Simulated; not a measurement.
# V2W2O8, r2SCAN: a self-consistent calculation at fixed positions

Program: an electronic-structure code (development build), plane waves with its own PAW datasets. The cell is a known structure type with other elements put in, at an estimated volume. It was generated, and needn't be a real material.

## Input

Lengths are in Å, energies in eV and positions fractional. Keys for the starting density, mixing and convergence are left out.

```yaml
crystal:
  lattice:
    - [4.492145, 2.825856, 0.0]
    - [4.492145, -2.825856, 0.0]
    - [0.179755, 0.0, -4.494989]
  atoms:
    - { symbol: V, position: [0.259, 0.259, 0.5142] }
    - { symbol: V, position: [0.741, 0.741, 0.4858] }
    - { symbol: W, position: [0.7716, 0.2284, 0.0] }
    - { symbol: W, position: [0.2284, 0.7716, 0.0] }
    - { symbol: O, position: [0.3953, 0.9055, 0.6988] }
    - { symbol: O, position: [0.0945, 0.6047, 0.3012] }
    - { symbol: O, position: [0.6047, 0.0945, 0.3012] }
    - { symbol: O, position: [0.9055, 0.3953, 0.6988] }
    - { symbol: O, position: [0.1141, 0.1141, 0.2209] }
    - { symbol: O, position: [0.8859, 0.8859, 0.7791] }
    - { symbol: O, position: [0.4023, 0.4023, 0.8025] }
    - { symbol: O, position: [0.5977, 0.5977, 0.1975] }
kpoints:
  mp_grid: { grid: [4, 4, 4], shift: [0.5, 0.5, 0.0] }
magnetization:
  spin_polarized: false
scf:
  occupations: { method: gaussian, width: 0.0214 }
  lower_state_search: "off"
hamiltonian:
  pseudopotentials: { kind: paw }
  xc: r2scan
basis:
  ecutwfc: 500
```

## Result

- Free energy: -31183.4958 eV per cell, -2598.6247 eV per atom (its zero depends on the PAW datasets)
- Energy extrapolated to zero smearing: -31183.4948 eV per cell
- Valence electrons: 102
- k-points at the start of the run: 22
- Spin: not polarised

Electrons near each atom are the smooth valence density's integral over a sphere (radii in Å: V 1.40, W 1.40, O 0.95). The spheres may overlap, only waves up to 11 Å⁻¹ are summed, and the values aren't ionic charges.

| Atom | Electrons |
|---|---|
| V 1 | 13.92 |
| V 2 | 13.92 |
| W 3 | 13.67 |
| W 4 | 13.67 |
| O 5 | 5.94 |
| O 6 | 5.94 |
| O 7 | 5.94 |
| O 8 | 5.94 |
| O 9 | 5.92 |
| O 10 | 5.92 |
| O 11 | 5.90 |
| O 12 | 5.90 |

Long-wave Fourier components of the smooth valence density, as its integral over the cell times exp(-iG·r), in electrons:

| h k l | d, Å | Re | Im |
|---|---|---|---|
| 0 1 0 | 4.783 | 1.40 | 0.00 |
| 1 0 0 | 4.783 | 1.40 | 0.00 |
| 0 0 1 | 4.495 | -1.62 | 0.00 |
| 1 1 0 | 4.489 | -1.88 | 0.00 |
| 0 1 1 | 3.311 | 2.98 | 0.00 |
| 1 0 1 | 3.311 | 2.98 | 0.00 |
| 1 1 1 | 3.242 | 35.0 | 0.00 |
| 0 1 -1 | 3.241 | 0.80 | 0.00 |
| 1 0 -1 | 3.241 | 0.80 | 0.00 |
| 1 1 -1 | 3.115 | 35.5 | 0.00 |
| 1 -1 0 | 2.826 | 2.92 | 0.00 |
| 1 2 0 | 2.645 | 1.50 | 0.00 |
| 2 1 0 | 2.645 | 1.50 | 0.00 |
| 1 -1 1 | 2.392 | -15.5 | 0.00 |

This state isn't known to be the ground state.
